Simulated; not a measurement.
# P8Cd4, r2SCAN: a self-consistent calculation at fixed positions

Program: an electronic-structure code (development build), plane waves with its own PAW datasets. The cell is a slab in vacuum. It was generated, and needn't be a real material.

## Input

Lengths are in Å, energies in eV and positions fractional. Keys for the starting density, mixing and convergence are left out.

```yaml
crystal:
  lattice:
    - [9.816467, 0.0, 0.0]
    - [-0.217593, 5.46932, 0.0]
    - [0.0, 0.0, 13.019873]
  atoms:
    - { symbol: P, position: [0.00806, 0.245199, 0.031029] }
    - { symbol: P, position: [0.03039, 0.666214, 0.243176] }
    - { symbol: P, position: [0.491776, 0.732444, 0.24467] }
    - { symbol: P, position: [0.483783, 0.210559, 0.009046] }
    - { symbol: P, position: [0.075437, 0.396927, 0.316306] }
    - { symbol: P, position: [0.844455, 0.549703, 0.109757] }
    - { symbol: P, position: [0.382503, 0.940714, 0.137655] }
    - { symbol: P, position: [0.590886, 0.036739, 0.314023] }
    - { symbol: Cd, position: [0.174094, 0.983173, 0.169356] }
    - { symbol: Cd, position: [0.843647, 0.842505, 0.381676] }
    - { symbol: Cd, position: [0.326409, 0.507507, 0.365391] }
    - { symbol: Cd, position: [0.643759, 0.400789, 0.186169] }
kpoints:
  mp_grid: { grid: [2, 4, 1], shift: [0.0, 0.0, 0.0] }
magnetization:
  spin_polarized: false
scf:
  occupations: { method: fermi_dirac, width: 0.0803 }
  lower_state_search: "off"
hamiltonian:
  pseudopotentials: { kind: paw }
  xc: r2scan
basis:
  ecutwfc: 500
```

## Result

- Free energy: -39135.0137 eV per cell, -3261.2511 eV per atom (its zero depends on the PAW datasets)
- Energy extrapolated to zero smearing: -39134.9212 eV per cell
- Valence electrons: 120
- k-points at the start of the run: 6
- Spin: not polarised

Electrons near each atom are the smooth valence density's integral over a sphere (radii in Å: P 1.39, Cd 1.40). The spheres may overlap, only waves up to 11 Å⁻¹ are summed, and the values aren't ionic charges.

| Atom | Electrons |
|---|---|
| P 1 | 3.92 |
| P 2 | 5.02 |
| P 3 | 4.94 |
| P 4 | 3.97 |
| P 5 | 4.88 |
| P 6 | 4.23 |
| P 7 | 4.92 |
| P 8 | 4.47 |
| Cd 9 | 19.05 |
| Cd 10 | 18.56 |
| Cd 11 | 18.65 |
| Cd 12 | 18.87 |

Long-wave Fourier components of the smooth valence density, as its integral over the cell times exp(-iG·r), in electrons:

| h k l | d, Å | Re | Im |
|---|---|---|---|
| 0 0 1 | 13.020 | 2.73 | -88.6 |
| 1 0 0 | 9.809 | -1.90 | -3.64 |
| 1 0 1 | 7.834 | -6.10 | 0.09 |
| 1 0 -1 | 7.834 | 0.95 | -5.50 |
| 0 0 2 | 6.510 | -28.5 | 3.16 |
| 0 1 0 | 5.469 | -5.13 | 5.81 |
| 1 0 2 | 5.424 | 3.35 | 5.31 |
| 1 0 -2 | 5.424 | 7.74 | 0.33 |
| 0 1 1 | 5.043 | 14.4 | -12.3 |
| 0 1 -1 | 5.043 | 0.28 | -23.1 |
| 2 0 0 | 4.904 | -14.2 | -0.82 |
| 1 -1 0 | 4.860 | 19.7 | -16.5 |
| 1 1 0 | 4.698 | 15.6 | 7.84 |
| 2 0 1 | 4.590 | 1.15 | -12.0 |

This state isn't known to be the ground state.
